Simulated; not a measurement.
# Ag2Sc2O4Ge2Zr2Se2, r2SCAN: a self-consistent calculation at fixed positions

Program: an electronic-structure code (development build), plane waves with its own PAW datasets. The cell is a stack of two films. It was generated, and needn't be a real material.

## Input

Lengths are in Å, energies in eV and positions fractional. Keys for the starting density, mixing and convergence are left out.

```yaml
crystal:
  lattice:
    - [3.374059, 0.007618, 0.023705]
    - [-0.022693, -10.098699, 0.005562]
    - [0.050162, -0.003951, 7.201545]
  atoms:
    - { symbol: Ag, position: [0.532499, 0.014781, 0.3512] }
    - { symbol: Ag, position: [0.529998, 0.528115, 0.07922] }
    - { symbol: Sc, position: [0.042829, 0.768094, 0.213249] }
    - { symbol: Sc, position: [0.037531, 0.268392, 0.201574] }
    - { symbol: O, position: [0.542572, 0.852571, 0.351101] }
    - { symbol: O, position: [0.514004, 0.345164, 0.073045] }
    - { symbol: O, position: [0.498389, 0.189236, 0.361632] }
    - { symbol: O, position: [0.516839, 0.687897, 0.063045] }
    - { symbol: Ge, position: [0.884038, 0.018531, 0.60073] }
    - { symbol: Ge, position: [0.378174, 0.025259, 0.811955] }
    - { symbol: Zr, position: [0.803972, 0.295735, 0.80627] }
    - { symbol: Zr, position: [0.342284, 0.766206, 0.598761] }
    - { symbol: Se, position: [0.836223, 0.648398, 0.813839] }
    - { symbol: Se, position: [0.332366, 0.413786, 0.599073] }
kpoints:
  mp_grid: { grid: [5, 2, 3], shift: [0.5, 0.5, 0.5] }
magnetization:
  spin_polarized: false
scf:
  occupations: { method: cold, width: 0.0909 }
  lower_state_search: "off"
hamiltonian:
  pseudopotentials: { kind: paw }
  xc: r2scan
basis:
  ecutwfc: 500
```

## Result

- Free energy: -49711.6765 eV per cell, -3550.8340 eV per atom (its zero depends on the PAW datasets)
- Energy extrapolated to zero smearing: -49711.6749 eV per cell
- Valence electrons: 168
- k-points at the start of the run: 15
- Spin: not polarised

Electrons near each atom are the smooth valence density's integral over a sphere (radii in Å: Ag 1.40, Sc 1.40, O 0.95, Ge 1.40, Zr 1.40, Se 1.40). The spheres may overlap, only waves up to 11 Å⁻¹ are summed, and the values aren't ionic charges.

| Atom | Electrons |
|---|---|
| Ag 1 | 19.89 |
| Ag 2 | 19.60 |
| Sc 3 | 9.73 |
| Sc 4 | 9.74 |
| O 5 | 6.13 |
| O 6 | 5.89 |
| O 7 | 5.83 |
| O 8 | 6.09 |
| Ge 9 | 13.63 |
| Ge 10 | 13.14 |
| Zr 11 | 10.09 |
| Zr 12 | 10.18 |
| Se 13 | 15.33 |
| Se 14 | 15.15 |

Long-wave Fourier components of the smooth valence density, as its integral over the cell times exp(-iG·r), in electrons:

| h k l | d, Å | Re | Im |
|---|---|---|---|
| 0 1 0 | 10.099 | 2.62 | 2.49 |
| 0 0 1 | 7.201 | -3.35 | 3.01 |
| 0 1 1 | 5.866 | -33.6 | -1.65 |
| 0 1 -1 | 5.860 | -32.3 | 10.0 |
| 0 2 0 | 5.049 | 12.2 | -2.95 |
| 0 2 1 | 4.136 | -4.16 | -6.70 |
| 0 2 -1 | 4.132 | -14.4 | -22.9 |
| 0 0 2 | 3.600 | -16.8 | -11.1 |
| 0 1 2 | 3.393 | -15.1 | 33.1 |
| 0 1 -2 | 3.390 | -17.2 | -31.5 |
| 1 0 0 | 3.374 | -33.4 | 4.16 |
| 0 3 0 | 3.366 | 35.0 | -14.2 |
| 1 -1 0 | 3.204 | 4.02 | -1.06 |
| 1 1 0 | 3.196 | -3.01 | 2.63 |

This state isn't known to be the ground state.
